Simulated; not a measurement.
# Ag2S8Cs, PBE: a self-consistent calculation at fixed positions

Program: an electronic-structure code (development build), plane waves with its own PAW datasets. The system is an isolated atom, molecule or cluster in a periodic box.

## Input

Lengths are in Å, energies in eV and positions fractional. Keys for the starting density, mixing and convergence are left out.

```yaml
crystal:
  lattice:
    - [15.055149, 0.0, 0.0]
    - [0.0, 13.739545, 0.0]
    - [0.0, 0.0, 13.306208]
  atoms:
    - { symbol: Ag, position: [0.277441404, 0.518343618, 0.587837042], spin: 0.0909 }
    - { symbol: S, position: [0.647039849, 0.538277174, 0.705786628], spin: 0.0909 }
    - { symbol: S, position: [0.345472983, 0.670602502, 0.575636793], spin: 0.0909 }
    - { symbol: S, position: [0.348834293, 0.366303269, 0.646305269], spin: 0.0909 }
    - { symbol: S, position: [0.627596255, 0.292671069, 0.601958405], spin: 0.0909 }
    - { symbol: Cs, position: [0.505939579, 0.493618214, 0.514643406], spin: 0.0909 }
    - { symbol: Ag, position: [0.348250122, 0.449562033, 0.311987948], spin: 0.0909 }
    - { symbol: S, position: [0.722558596, 0.472439651, 0.436285028], spin: 0.0909 }
    - { symbol: S, position: [0.425594204, 0.600161177, 0.294213372], spin: 0.0909 }
    - { symbol: S, position: [0.417907948, 0.305341163, 0.371445144], spin: 0.0909 }
    - { symbol: S, position: [0.620571917, 0.707328931, 0.495927464], spin: 0.0909 }
kpoints:
  mp_grid: { grid: [1, 1, 1], shift: [0.0, 0.0, 0.0] }
magnetization:
  spin_polarized: true
scf:
  occupations: { method: fermi_dirac, width: 0.0413 }
hamiltonian:
  pseudopotentials: { kind: paw }
  xc: pbe
basis:
  ecutwfc: 420
```

## Result

- Free energy: -28052.3776 eV per cell, -2550.2161 eV per atom (its zero depends on the PAW datasets)
- Energy extrapolated to zero smearing: -28052.3444 eV per cell
- Valence electrons: 95
- k-points at the start of the run: 1
- Spin: collinear
- Total spin moment of the cell: about 13.0 μB

Electrons near each atom are the smooth valence density's integral over a sphere (radii in Å: Ag 1.40, S 1.32, Cs 1.40). The spheres may overlap, only waves up to 11 Å⁻¹ are summed, and the values aren't ionic charges. The spin moments are the program's own, from other spheres that don't overlap.

| Atom | Electrons | Spin moment, μB |
|---|---|---|
| Ag 1 | 17.98 | 0.21 |
| S 2 | 4.74 | 1.65 |
| S 3 | 4.98 | 0.73 |
| S 4 | 4.92 | 0.82 |
| S 5 | 4.72 | 1.72 |
| Cs 6 | 6.70 | 0.06 |
| Ag 7 | 17.99 | 0.22 |
| S 8 | 4.74 | 1.67 |
| S 9 | 4.95 | 0.77 |
| S 10 | 4.96 | 0.76 |
| S 11 | 4.73 | 1.69 |

Long-wave Fourier components of the smooth valence density, as its integral over the cell times exp(-iG·r), in electrons:

| h k l | d, Å | Re | Im |
|---|---|---|---|
| 1 0 0 | 15.055 | -52.2 | -29.6 |
| 0 1 0 | 13.739 | -71.8 | -4.84 |
| 0 0 1 | 13.306 | -62.5 | -2.55 |
| 1 1 0 | 10.149 | 33.8 | 31.6 |
| 1 -1 0 | 10.149 | 39.7 | 24.1 |
| 1 0 1 | 9.970 | 25.6 | 23.3 |
| 1 0 -1 | 9.970 | 40.4 | 10.2 |
| 0 1 1 | 9.558 | 41.7 | 4.42 |
| 0 1 -1 | 9.558 | 49.9 | -2.34 |
| 1 1 1 | 8.069 | -15.2 | -18.7 |
| 1 1 -1 | 8.069 | -29.0 | -18.1 |
| 1 -1 1 | 8.069 | -17.9 | -27.1 |
| 1 -1 -1 | 8.069 | -25.7 | -3.37 |
| 2 0 0 | 7.528 | -19.0 | 23.5 |

This state isn't known to be the ground state.
